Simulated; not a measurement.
# Ir4SiGa3, r2SCAN: a self-consistent calculation at fixed positions

Program: an electronic-structure code (development build), plane waves with its own PAW datasets. The cell is a crystal's, with a point defect. It was generated, and needn't be a real material.

## Input

Lengths are in Å, energies in eV and positions fractional. Keys for the starting density, mixing and convergence are left out.

```yaml
crystal:
  lattice:
    - [2.790439, 0.135406, -2.865586]
    - [0.118009, 5.929566, -0.152803]
    - [2.86107, -0.017397, 2.936217]
  atoms:
    - { symbol: Ir, position: [0.899744, 0.246991, 0.519626] }
    - { symbol: Ir, position: [0.965349, 0.757714, 0.440553] }
    - { symbol: Ir, position: [0.389355, 0.251089, 0.08529] }
    - { symbol: Ir, position: [0.556244, 0.76051, 0.964256] }
    - { symbol: Si, position: [0.998889, 0.963226, 0.99611] }
    - { symbol: Ga, position: [0.013756, 0.569407, 0.00049] }
    - { symbol: Ga, position: [0.509077, 0.96102, 0.512665] }
    - { symbol: Ga, position: [0.463051, 0.493971, 0.449927] }
kpoints:
  mp_grid: { grid: [5, 3, 5], shift: [0.0, 0.0, 0.0] }
magnetization:
  spin_polarized: false
scf:
  occupations: { method: fermi_dirac }
  lower_state_search: "off"
hamiltonian:
  pseudopotentials: { kind: paw }
  xc: r2scan
basis:
  ecutwfc: 500
```

## Result

- Free energy: -59798.6623 eV per cell, -7474.8328 eV per atom (its zero depends on the PAW datasets)
- Energy extrapolated to zero smearing: -59798.6238 eV per cell
- Valence electrons: 111
- k-points at the start of the run: 38
- Spin: not polarised

Electrons near each atom are the smooth valence density's integral over a sphere (radii in Å: Ir 1.40, Si 1.40, Ga 1.40). The spheres may overlap, only waves up to 11 Å⁻¹ are summed, and the values aren't ionic charges.

| Atom | Electrons |
|---|---|
| Ir 1 | 16.39 |
| Ir 2 | 17.22 |
| Ir 3 | 16.62 |
| Ir 4 | 17.18 |
| Si 5 | 4.69 |
| Ga 6 | 13.95 |
| Ga 7 | 13.56 |
| Ga 8 | 13.52 |

Long-wave Fourier components of the smooth valence density, as its integral over the cell times exp(-iG·r), in electrons:

| h k l | d, Å | Re | Im |
|---|---|---|---|
| 0 1 0 | 5.920 | -6.22 | 7.82 |
| 0 0 1 | 4.098 | -9.03 | -9.18 |
| 1 0 0 | 3.992 | -7.19 | 3.78 |
| 1 1 0 | 3.416 | -14.0 | 6.57 |
| 0 1 -1 | 3.381 | -4.58 | 0.58 |
| 0 1 1 | 3.358 | -10.6 | 8.22 |
| 1 -1 0 | 3.213 | -0.66 | 1.61 |
| 0 2 0 | 2.960 | -15.8 | 0.62 |
| 1 0 -1 | 2.897 | -0.15 | -10.2 |
| 1 0 1 | 2.823 | -8.90 | -7.61 |
| 1 1 -1 | 2.658 | -28.7 | 0.52 |
| 1 1 1 | 2.591 | -8.05 | 0.65 |
| 1 -1 -1 | 2.550 | 11.3 | 2.96 |
| 1 -1 1 | 2.508 | -5.93 | -10.4 |

This state isn't known to be the ground state.
